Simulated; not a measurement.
# PSnOCH5, B3LYP5: a self-consistent calculation at fixed positions

Program: an electronic-structure code (development build), plane waves with its own PAW datasets. The system is an isolated atom, molecule or cluster in a periodic box.

## Input

Lengths are in Å, energies in eV and positions fractional. Keys for the starting density, mixing and convergence are left out.

```yaml
crystal:
  lattice:
    - [11.480966, 0.0, 0.0]
    - [0.0, 11.742792, 0.0]
    - [0.0, 0.0, 14.312174]
  atoms:
    - { symbol: P, position: [0.386654614, 0.44054656, 0.485579366] }
    - { symbol: Sn, position: [0.468896985, 0.553941418, 0.394163942] }
    - { symbol: O, position: [0.464060553, 0.378033457, 0.576293232] }
    - { symbol: C, position: [0.500977085, 0.450935395, 0.64747337] }
    - { symbol: H, position: [0.395624534, 0.621966543, 0.310167304] }
    - { symbol: H, position: [0.613345386, 0.558757566, 0.394801734] }
    - { symbol: H, position: [0.547915733, 0.411690076, 0.689832696] }
    - { symbol: H, position: [0.411385167, 0.487586428, 0.671695931] }
    - { symbol: H, position: [0.553381475, 0.513706123, 0.620398623] }
kpoints:
  mp_grid: { grid: [1, 1, 1], shift: [0, 0, 0] }
magnetization:
  spin_polarized: false
scf:
  occupations: { method: gaussian, width: 0.1203 }
hamiltonian:
  pseudopotentials: { kind: paw }
  xc: b3lyp5
basis:
  ecutwfc: 420
```

## Result

- Free energy: -7687.1720 eV per cell, -854.1302 eV per atom (its zero depends on the PAW datasets)
- Valence electrons: 34
- k-points at the start of the run: 1
- Spin: not polarised

Electrons near each atom are the smooth valence density's integral over a sphere (radii in Å: P 1.39, Sn 1.40, O 0.95, C 1.06, H 0.66). The spheres may overlap, only waves up to 11 Å⁻¹ are summed, and the values aren't ionic charges.

| Atom | Electrons |
|---|---|
| P 1 | 5.16 |
| Sn 2 | 12.78 |
| O 3 | 5.91 |
| C 4 | 4.99 |
| H 5 | 0.66 |
| H 6 | 0.68 |
| H 7 | 1.12 |
| H 8 | 0.80 |
| H 9 | 0.98 |

Long-wave Fourier components of the smooth valence density, as its integral over the cell times exp(-iG·r), in electrons:

| h k l | d, Å | Re | Im |
|---|---|---|---|
| 0 0 1 | 14.312 | -25.8 | -1.97 |
| 0 1 0 | 11.743 | -29.2 | -2.15 |
| 1 0 0 | 11.481 | -30.3 | -6.89 |
| 0 1 1 | 9.078 | 28.6 | 4.36 |
| 0 1 -1 | 9.078 | 15.5 | 0.20 |
| 1 0 1 | 8.956 | 21.5 | 7.18 |
| 1 0 -1 | 8.956 | 24.2 | 4.26 |
| 1 1 0 | 8.209 | 25.1 | 7.59 |
| 1 -1 0 | 8.209 | 26.9 | 3.89 |
| 0 0 2 | 7.156 | 7.91 | 3.85 |
| 1 1 1 | 7.121 | -23.2 | -9.28 |
| 1 1 -1 | 7.121 | -13.4 | -4.07 |
| 1 -1 1 | 7.121 | -13.4 | -3.63 |
| 1 -1 -1 | 7.121 | -28.0 | -2.18 |

This state isn't known to be the ground state.
